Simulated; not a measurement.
# As4Be2, PBE: a self-consistent calculation at fixed positions

Program: an electronic-structure code (development build), plane waves with its own PAW datasets. The cell is a known structure type with other elements put in, at an estimated volume. It was generated, and needn't be a real material.

## Input

Lengths are in Å, energies in eV and positions fractional. Keys for the starting density, mixing and convergence are left out.

```yaml
crystal:
  lattice:
    - [0.0, 3.091868, 0.0]
    - [4.184824, -1.545934, 0.0]
    - [-0.626231, 1.545934, -6.297474]
  atoms:
    - { symbol: As, position: [0.6017, 0.8029, 0.5995] }
    - { symbol: As, position: [0.3983, 0.1971, 0.4005] }
    - { symbol: As, position: [0.1437, 0.2586, 0.9712] }
    - { symbol: As, position: [0.8563, 0.7414, 0.0288] }
    - { symbol: Be, position: [0.8426, 0.3894, 0.7042] }
    - { symbol: Be, position: [0.1574, 0.6106, 0.2958] }
kpoints:
  mp_grid: { grid: [6, 4, 3], shift: [0.5, 0.0, 0.0] }
magnetization:
  spin_polarized: false
scf:
  occupations: { method: fermi_dirac, width: 0.0458 }
  lower_state_search: "off"
hamiltonian:
  pseudopotentials: { kind: paw }
  xc: pbe
basis:
  ecutwfc: 420
```

## Result

- Free energy: -19606.3963 eV per cell, -3267.7327 eV per atom (its zero depends on the PAW datasets)
- Energy extrapolated to zero smearing: -19606.3882 eV per cell
- Valence electrons: 64
- k-points at the start of the run: 36
- Spin: not polarised

Electrons near each atom are the smooth valence density's integral over a sphere (radii in Å: As 1.40, Be 1.31). The spheres may overlap, only waves up to 11 Å⁻¹ are summed, and the values aren't ionic charges.

| Atom | Electrons |
|---|---|
| As 1 | 14.20 |
| As 2 | 14.20 |
| As 3 | 14.48 |
| As 4 | 14.48 |
| Be 5 | 2.12 |
| Be 6 | 2.12 |

Long-wave Fourier components of the smooth valence density, as its integral over the cell times exp(-iG·r), in electrons:

| h k l | d, Å | Re | Im |
|---|---|---|---|
| 0 0 1 | 6.298 | 3.82 | 0.00 |
| 0 1 0 | 4.164 | 4.88 | 0.00 |
| 0 1 -1 | 3.643 | 0.54 | 0.00 |
| 0 1 1 | 3.325 | -13.6 | 0.00 |
| 0 0 2 | 3.149 | 24.8 | 0.00 |
| 1 0 0 | 2.846 | -3.03 | 0.00 |
| 1 -1 1 | 2.846 | -3.02 | 0.00 |
| 1 0 1 | 2.804 | 19.3 | 0.00 |
| 1 -1 0 | 2.804 | 19.3 | 0.00 |
| 0 1 -2 | 2.640 | -21.3 | 0.00 |
| 1 0 -1 | 2.425 | 25.4 | 0.00 |
| 1 -1 2 | 2.425 | 25.4 | 0.00 |
| 0 1 2 | 2.400 | 22.3 | 0.00 |
| 1 0 2 | 2.348 | 19.5 | 0.00 |

This state isn't known to be the ground state.
